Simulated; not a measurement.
# Sc2F6, PBE: a self-consistent calculation at fixed positions

Program: an electronic-structure code (development build), plane waves with its own PAW datasets. The cell matches entry 1529438 of the Crystallography Open Database, at 0.964 times its volume per atom.

## Input

Lengths are in Å, energies in eV and positions fractional. Keys for the starting density, mixing and convergence are left out.

```yaml
crystal:
  lattice:
    - [2.58992309, 1.49529336, 4.64514402]
    - [-2.58992309, 1.49529336, 4.64514402]
    - [0.0, -2.99058672, 4.64514402]
  atoms:
    - { symbol: Sc, position: [0.0, 0.0, 0.0] }
    - { symbol: Sc, position: [0.5, 0.5, 0.5] }
    - { symbol: F, position: [0.8523, 0.25, 0.6477] }
    - { symbol: F, position: [0.6477, 0.8523, 0.25] }
    - { symbol: F, position: [0.25, 0.6477, 0.8523] }
    - { symbol: F, position: [0.1477, 0.75, 0.3523] }
    - { symbol: F, position: [0.3523, 0.1477, 0.75] }
    - { symbol: F, position: [0.75, 0.3523, 0.1477] }
kpoints:
  mp_grid: { grid: [4, 4, 4], shift: [0.5, 0.5, 0.5] }
magnetization:
  spin_polarized: false
scf:
  occupations: { method: fermi_dirac, width: 0.0374 }
  lower_state_search: "off"
hamiltonian:
  pseudopotentials: { kind: paw }
  xc: pbe
basis:
  ecutwfc: 420
```

## Result

- Free energy: -9136.3557 eV per cell, -1142.0445 eV per atom (its zero depends on the PAW datasets)
- Energy extrapolated to zero smearing: -9136.3557 eV per cell
- Valence electrons: 64
- k-points at the start of the run: 10
- Spin: not polarised

Electrons near each atom are the smooth valence density's integral over a sphere (radii in Å: Sc 1.40, F 0.96). The spheres may overlap, only waves up to 11 Å⁻¹ are summed, and the values aren't ionic charges.

| Atom | Electrons |
|---|---|
| Sc 1 | 10.50 |
| Sc 2 | 10.50 |
| F 3 | 6.78 |
| F 4 | 6.78 |
| F 5 | 6.78 |
| F 6 | 6.78 |
| F 7 | 6.78 |
| F 8 | 6.78 |

Long-wave Fourier components of the smooth valence density, as its integral over the cell times exp(-iG·r), in electrons:

| h k l | d, Å | Re | Im |
|---|---|---|---|
| 1 0 1 | 3.772 | 21.9 | 0.00 |
| 0 1 1 | 3.772 | 21.9 | 0.00 |
| 1 1 0 | 3.772 | 21.9 | 0.00 |
| 1 1 2 | 2.752 | 5.32 | 0.00 |
| 2 1 1 | 2.752 | 5.32 | 0.00 |
| 1 2 1 | 2.752 | 5.32 | 0.00 |
| 1 0 -1 | 2.590 | -2.23 | 0.00 |
| 0 1 -1 | 2.590 | -2.23 | 0.00 |
| 1 -1 0 | 2.590 | -2.23 | 0.00 |
| 2 2 2 | 2.323 | -18.0 | 0.00 |
| 1 0 2 | 2.262 | 19.6 | 0.00 |
| 2 0 1 | 2.262 | -19.6 | 0.00 |
| 0 1 2 | 2.262 | -19.6 | 0.00 |
| 0 2 1 | 2.262 | 19.6 | 0.00 |

This state isn't known to be the ground state.
